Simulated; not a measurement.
# SO4Zn, a composed functional: a self-consistent calculation at fixed positions

Program: an electronic-structure code (development build), plane waves with its own PAW datasets. The cell is a known structure type with other elements put in, at an estimated volume, with no exact symmetry. It was generated, and needn't be a real material.

## Input

Lengths are in Å, energies in eV and positions fractional. Keys for the starting density, mixing and convergence are left out.

```yaml
crystal:
  lattice:
    - [0.0703922, 3.60186332, 3.68853158]
    - [3.62655072, -0.03391618, 3.79283895]
    - [3.565686, 3.64530697, 0.02694855]
  atoms:
    - { symbol: S, position: [0.970869, 0.034862, 0.983957] }
    - { symbol: O, position: [0.876772, 0.852208, 0.909996] }
    - { symbol: O, position: [0.882914, 0.892188, 0.336571] }
    - { symbol: O, position: [0.375601, 0.857745, 0.870482] }
    - { symbol: O, position: [0.884182, 0.343099, 0.877181] }
    - { symbol: Zn, position: [0.747743, 0.751851, 0.750432] }
kpoints:
  mp_grid: { grid: [5, 4, 4], shift: [0.5, 0.5, 0.5] }
magnetization:
  spin_polarized: false
scf:
  occupations: { method: fermi_dirac }
  lower_state_search: "off"
hamiltonian:
  pseudopotentials: { kind: paw }
  xc: { exchange: { slater: 0.65, rpbe: 0.35 }, correlation: lda }
basis:
  ecutwfc: 420
```

## Result

- Free energy: -6418.0237 eV per cell, -1069.6706 eV per atom (its zero depends on the PAW datasets)
- Energy extrapolated to zero smearing: -6418.0237 eV per cell
- Valence electrons: 42
- k-points at the start of the run: 40
- Spin: not polarised

Electrons near each atom are the smooth valence density's integral over a sphere (radii in Å: S 1.32, O 0.95, Zn 1.40). The spheres may overlap, only waves up to 11 Å⁻¹ are summed, and the values aren't ionic charges.

| Atom | Electrons |
|---|---|
| S 1 | 9.96 |
| O 2 | 6.04 |
| O 3 | 6.05 |
| O 4 | 6.01 |
| O 5 | 6.25 |
| Zn 6 | 14.71 |

Long-wave Fourier components of the smooth valence density, as its integral over the cell times exp(-iG·r), in electrons:

| h k l | d, Å | Re | Im |
|---|---|---|---|
| 0 1 0 | 4.279 | 11.3 | 16.3 |
| 1 1 1 | 4.229 | 12.4 | -15.2 |
| 0 0 1 | 4.186 | 12.5 | 15.7 |
| 1 0 0 | 4.121 | 10.8 | 17.0 |
| 1 1 0 | 3.725 | -4.81 | -0.13 |
| 1 0 1 | 3.640 | -3.72 | 0.50 |
| 0 1 1 | 3.559 | -4.95 | -0.03 |
| 0 1 -1 | 2.631 | 9.41 | 1.67 |
| 1 2 1 | 2.621 | 9.46 | -1.10 |
| 2 1 1 | 2.576 | 9.28 | 0.82 |
| 1 1 2 | 2.549 | 9.52 | 1.27 |
| 1 -1 0 | 2.541 | 9.10 | 1.99 |
| 1 0 -1 | 2.528 | 9.21 | 2.19 |
| 1 2 0 | 2.268 | -4.08 | -2.95 |

This state isn't known to be the ground state.
